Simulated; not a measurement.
# Sn2Mn2Co4, r2SCAN: a self-consistent calculation at fixed positions

Program: an electronic-structure code (development build), plane waves with its own PAW datasets. The cell is a slab in vacuum. It was generated, and needn't be a real material.

## Input

Lengths are in Å, energies in eV and positions fractional. Keys for the starting density, mixing and convergence are left out.

```yaml
crystal:
  lattice:
    - [4.17136, 0.0, 0.0]
    - [2.081867, -3.624249, 0.0]
    - [0.0, 0.0, 18.871232]
  atoms:
    - { symbol: Sn, position: [0.627459, 0.632174, 0.065479] }
    - { symbol: Sn, position: [0.987539, 0.932101, 0.249291] }
    - { symbol: Mn, position: [0.30286, 0.269366, 0.160363] }
    - { symbol: Mn, position: [0.629368, 0.623329, 0.342172] }
    - { symbol: Co, position: [0.287387, 0.291955, 0.023422] }
    - { symbol: Co, position: [0.646391, 0.616101, 0.200349] }
    - { symbol: Co, position: [0.971956, 0.932044, 0.112719] }
    - { symbol: Co, position: [0.3144, 0.280201, 0.295026] }
kpoints:
  mp_grid: { grid: [5, 5, 1], shift: [0.0, 0.0, 0.0] }
magnetization:
  spin_polarized: false
scf:
  occupations: { method: cold, width: 0.1416 }
  lower_state_search: "off"
hamiltonian:
  pseudopotentials: { kind: paw }
  xc: r2scan
basis:
  ecutwfc: 500
```

## Result

- Free energy: -40401.2366 eV per cell, -5050.1546 eV per atom (its zero depends on the PAW datasets)
- Energy extrapolated to zero smearing: -40401.2323 eV per cell
- Valence electrons: 126
- k-points at the start of the run: 13
- Spin: not polarised

Electrons near each atom are the smooth valence density's integral over a sphere (radii in Å: Sn 1.40, Mn 1.40, Co 1.39). The spheres may overlap, only waves up to 11 Å⁻¹ are summed, and the values aren't ionic charges.

| Atom | Electrons |
|---|---|
| Sn 1 | 12.65 |
| Sn 2 | 12.65 |
| Mn 3 | 14.72 |
| Mn 4 | 14.15 |
| Co 5 | 16.48 |
| Co 6 | 16.95 |
| Co 7 | 16.85 |
| Co 8 | 16.79 |

Long-wave Fourier components of the smooth valence density, as its integral over the cell times exp(-iG·r), in electrons:

| h k l | d, Å | Re | Im |
|---|---|---|---|
| 0 0 1 | 18.871 | 42.4 | -89.9 |
| 0 0 2 | 9.436 | -25.1 | -31.4 |
| 0 0 3 | 6.290 | 8.86 | -3.60 |
| 0 0 4 | 4.718 | 2.71 | -22.5 |
| 0 0 5 | 3.774 | -5.88 | -2.08 |
| 0 1 0 | 3.624 | -11.2 | -4.42 |
| 1 0 0 | 3.617 | -12.1 | -7.72 |
| 1 1 0 | 3.614 | -16.0 | -2.84 |
| 0 1 1 | 3.559 | 2.63 | 0.51 |
| 0 1 -1 | 3.559 | 0.31 | -12.7 |
| 1 0 1 | 3.552 | 1.43 | -0.65 |
| 1 0 -1 | 3.552 | 3.43 | -16.2 |
| 1 1 1 | 3.549 | -10.3 | 13.6 |
| 1 1 -1 | 3.549 | -2.17 | -1.04 |

This state isn't known to be the ground state.
